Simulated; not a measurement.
# Fe4O4Cl4, PBE +U: a self-consistent calculation at fixed positions

Program: an electronic-structure code (development build), plane waves with its own PAW datasets. The cell is a known structure type with other elements put in, at an estimated volume. It was generated, and needn't be a real material.

## Input

Lengths are in Å, energies in eV and positions fractional. Keys for the starting density, mixing and convergence are left out.

```yaml
crystal:
  lattice:
    - [7.10495665, 0.0, 0.0]
    - [0.0, 3.54266539, 0.0]
    - [0.0, 0.0, 7.52693672]
  atoms:
    - { symbol: Fe, position: [0.0, 0.5, 0.07], spin: 4.0 }
    - { symbol: Fe, position: [0.5, 0.5, 0.07], spin: -4.0 }
    - { symbol: Fe, position: [0.25, 0.0, 0.93], spin: 4.0 }
    - { symbol: Fe, position: [0.75, 0.0, 0.93], spin: -4.0 }
    - { symbol: O, position: [0.0, 0.0, 0.94] }
    - { symbol: O, position: [0.5, 0.0, 0.94] }
    - { symbol: O, position: [0.25, 0.5, 0.06] }
    - { symbol: O, position: [0.75, 0.5, 0.06] }
    - { symbol: Cl, position: [0.0, 0.0, 0.3] }
    - { symbol: Cl, position: [0.5, 0.0, 0.3] }
    - { symbol: Cl, position: [0.25, 0.5, 0.7] }
    - { symbol: Cl, position: [0.75, 0.5, 0.7] }
kpoints:
  mp_grid: { grid: [3, 5, 3], shift: [0.0, 0.0, 0.5] }
magnetization:
  spin_polarized: true
scf:
  occupations: { method: methfessel_paxton, width: 0.0223 }
hamiltonian:
  pseudopotentials: { kind: paw }
  xc: pbe
  hubbard:
    projectors: all-electron-ortho-atomic
    sites: [{ species: Fe, l: d, u_eff: 2.26 }]
basis:
  ecutwfc: 420
```

## Result

- Free energy: -24502.9981 eV per cell, -2041.9165 eV per atom (its zero depends on the PAW datasets)
- Energy extrapolated to zero smearing: -24502.9981 eV per cell
- Valence electrons: 116
- k-points at the start of the run: 15
- Spin: collinear
- Total spin moment of the cell: about 0.0 μB

Electrons near each atom are the smooth valence density's integral over a sphere (radii in Å: Fe 1.40, O 0.95, Cl 1.28). The spheres may overlap, only waves up to 11 Å⁻¹ are summed, and the values aren't ionic charges. The spin moments are the program's own, from other spheres that don't overlap.

| Atom | Electrons | Spin moment, μB |
|---|---|---|
| Fe 1 | 16.56 | 3.43 |
| Fe 2 | 16.56 | -3.43 |
| Fe 3 | 16.56 | 3.43 |
| Fe 4 | 16.56 | -3.43 |
| O 5 | 5.90 | 0.15 |
| O 6 | 5.90 | -0.15 |
| O 7 | 5.90 | 0.15 |
| O 8 | 5.90 | -0.15 |
| Cl 9 | 6.20 | 0.21 |
| Cl 10 | 6.20 | -0.21 |
| Cl 11 | 6.20 | 0.21 |
| Cl 12 | 6.20 | -0.21 |

Long-wave Fourier components of the smooth valence density, as its integral over the cell times exp(-iG·r), in electrons:

| h k l | d, Å | Re | Im |
|---|---|---|---|
| 0 0 1 | 7.527 | 67.1 | 0.00 |
| 0 0 2 | 3.764 | 31.5 | 0.00 |
| 2 0 1 | 3.213 | 0.00 | -27.4 |
| 2 0 -1 | 3.213 | 0.00 | 27.4 |
| 0 1 1 | 3.205 | 0.00 | 11.9 |
| 0 1 -1 | 3.205 | 0.00 | -11.9 |
| 2 0 2 | 2.583 | 0.00 | -14.6 |
| 2 0 -2 | 2.583 | 0.00 | 14.5 |
| 0 1 2 | 2.580 | 0.00 | 48.9 |
| 0 1 -2 | 2.580 | 0.00 | -48.9 |
| 0 0 3 | 2.509 | 24.9 | 0.00 |
| 2 1 0 | 2.509 | -14.1 | 0.00 |
| 2 -1 0 | 2.509 | -14.1 | 0.00 |
| 2 1 1 | 2.380 | -23.8 | 0.00 |

This state isn't known to be the ground state.
